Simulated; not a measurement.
# Er2Cd2, PBE +U: a self-consistent calculation at fixed positions

Program: an electronic-structure code (development build), plane waves with its own PAW datasets. The cell is a known structure type with other elements put in, at an estimated volume. It was generated, and needn't be a real material.

## Input

Lengths are in Å, energies in eV and positions fractional. Keys for the starting density, mixing and convergence are left out.

```yaml
crystal:
  lattice:
    - [3.69973674, 0.0, 3.69973674]
    - [0.0, 3.69973674, 0.0]
    - [3.69973674, 0.0, -3.69973674]
  atoms:
    - { symbol: Er, position: [0.0, 0.5, 0.5], spin: 3.0 }
    - { symbol: Er, position: [0.5, 0.5, 0.0], spin: -3.0 }
    - { symbol: Cd, position: [0.0, 0.0, 0.0] }
    - { symbol: Cd, position: [0.5, 0.0, 0.5] }
kpoints:
  mp_grid: { grid: [4, 5, 4], shift: [0.0, 0.0, 0.0] }
magnetization:
  spin_polarized: true
scf:
  occupations: { method: fermi_dirac }
hamiltonian:
  pseudopotentials: { kind: paw }
  xc: pbe
  hubbard:
    projectors: all-electron-ortho-atomic
    sites: [{ species: Er, l: f, u_eff: 3.77 }]
basis:
  ecutwfc: 420
```

## Result

- Free energy: -40683.7204 eV per cell, -10170.9301 eV per atom (its zero depends on the PAW datasets)
- Energy extrapolated to zero smearing: -40683.6180 eV per cell
- Valence electrons: 84
- k-points at the start of the run: 42 (the crystal's symmetry wasn't imposed)
- Spin: collinear
- Total spin moment of the cell: about 0.0 μB

Electrons near each atom are the smooth valence density's integral over a sphere (radii in Å: Er 1.40, Cd 1.40). The spheres may overlap, only waves up to 11 Å⁻¹ are summed, and the values aren't ionic charges. The spin moments are the program's own, from other spheres that don't overlap.

| Atom | Electrons | Spin moment, μB |
|---|---|---|
| Er 1 | 19.90 | 2.56 |
| Er 2 | 19.90 | -2.56 |
| Cd 3 | 18.85 | 0.00 |
| Cd 4 | 18.85 | 0.00 |

Long-wave Fourier components of the smooth valence density, as its integral over the cell times exp(-iG·r), in electrons:

| h k l | d, Å | Re | Im |
|---|---|---|---|
| 0 1 0 | 3.700 | -2.05 | 0.00 |
| 1 0 1 | 3.700 | -2.06 | 0.00 |
| 1 0 -1 | 3.700 | -2.08 | 0.00 |
| 0 0 2 | 2.616 | 50.5 | 0.00 |
| 1 1 1 | 2.616 | 50.5 | 0.00 |
| 1 1 -1 | 2.616 | 50.5 | 0.00 |
| 1 -1 1 | 2.616 | 50.5 | 0.00 |
| 1 -1 -1 | 2.616 | 50.5 | 0.00 |
| 2 0 0 | 2.616 | 50.5 | 0.00 |
| 1 0 -2 | 2.340 | -0.03 | 0.00 |
| 2 0 -1 | 2.340 | 0.03 | 0.00 |
| 0 1 2 | 2.136 | -2.36 | 0.00 |
| 0 1 -2 | 2.136 | -2.36 | 0.00 |
| 2 1 0 | 2.136 | -2.36 | 0.00 |

This state isn't known to be the ground state. An open f shell has many self-consistent states, and a run often ends in a higher one.
